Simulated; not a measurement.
# I2Cl4Rb2Au, r2SCAN: a self-consistent calculation at fixed positions

Program: an electronic-structure code (development build), plane waves with its own PAW datasets. The cell is a known structure type with other elements put in, at an estimated volume. It was generated, and needn't be a real material.

## Input

Lengths are in Å, energies in eV and positions fractional. Keys for the starting density, mixing and convergence are left out.

```yaml
crystal:
  lattice:
    - [-4.083536, 4.083536, 4.506852]
    - [4.083536, -4.083536, 4.506852]
    - [4.083536, 4.083536, -4.506852]
  atoms:
    - { symbol: I, position: [0.34743, 0.34743, 0.0] }
    - { symbol: I, position: [0.65257, 0.65257, 0.0] }
    - { symbol: Cl, position: [0.1997, 0.1997, 0.3994] }
    - { symbol: Cl, position: [0.1997, 0.8003, 0.0] }
    - { symbol: Cl, position: [0.8003, 0.8003, 0.6006] }
    - { symbol: Cl, position: [0.8003, 0.1997, 0.0] }
    - { symbol: Rb, position: [0.75, 0.25, 0.5] }
    - { symbol: Rb, position: [0.25, 0.75, 0.5] }
    - { symbol: Au, position: [0.0, 0.0, 0.0] }
kpoints:
  mp_grid: { grid: [3, 3, 3], shift: [0.0, 0.0, 0.0] }
magnetization:
  spin_polarized: false
scf:
  occupations: { method: fermi_dirac }
  lower_state_search: "off"
hamiltonian:
  pseudopotentials: { kind: paw }
  xc: r2scan
basis:
  ecutwfc: 500
```

## Result

- Free energy: -39119.2611 eV per cell, -4346.5846 eV per atom (its zero depends on the PAW datasets)
- Energy extrapolated to zero smearing: -39119.1856 eV per cell
- Valence electrons: 99
- k-points at the start of the run: 6
- Spin: not polarised

Electrons near each atom are the smooth valence density's integral over a sphere (radii in Å: I 1.40, Cl 1.28, Rb 1.40, Au 1.40). The spheres may overlap, only waves up to 11 Å⁻¹ are summed, and the values aren't ionic charges.

| Atom | Electrons |
|---|---|
| I 1 | 15.07 |
| I 2 | 15.07 |
| Cl 3 | 6.26 |
| Cl 4 | 6.26 |
| Cl 5 | 6.26 |
| Cl 6 | 6.26 |
| Rb 7 | 7.43 |
| Rb 8 | 7.43 |
| Au 9 | 18.05 |

Long-wave Fourier components of the smooth valence density, as its integral over the cell times exp(-iG·r), in electrons:

| h k l | d, Å | Re | Im |
|---|---|---|---|
| 0 1 0 | 6.052 | 7.09 | 0.00 |
| 0 1 -1 | 6.052 | 7.09 | 0.00 |
| 1 0 0 | 6.052 | 7.09 | 0.00 |
| 1 0 -1 | 6.052 | 7.09 | 0.00 |
| 0 0 1 | 5.775 | 33.8 | 0.00 |
| 1 -1 0 | 5.775 | 33.8 | 0.00 |
| 1 1 -1 | 4.507 | 14.5 | 0.00 |
| 1 -1 1 | 4.083 | 34.7 | 0.00 |
| 1 -1 -1 | 4.083 | 34.7 | 0.00 |
| 0 2 -1 | 3.553 | 16.9 | 0.00 |
| 1 1 0 | 3.553 | 16.9 | 0.00 |
| 1 1 -2 | 3.553 | 16.9 | 0.00 |
| 2 0 -1 | 3.553 | 16.9 | 0.00 |
| 0 1 1 | 3.385 | -4.12 | 0.00 |

This state isn't known to be the ground state.
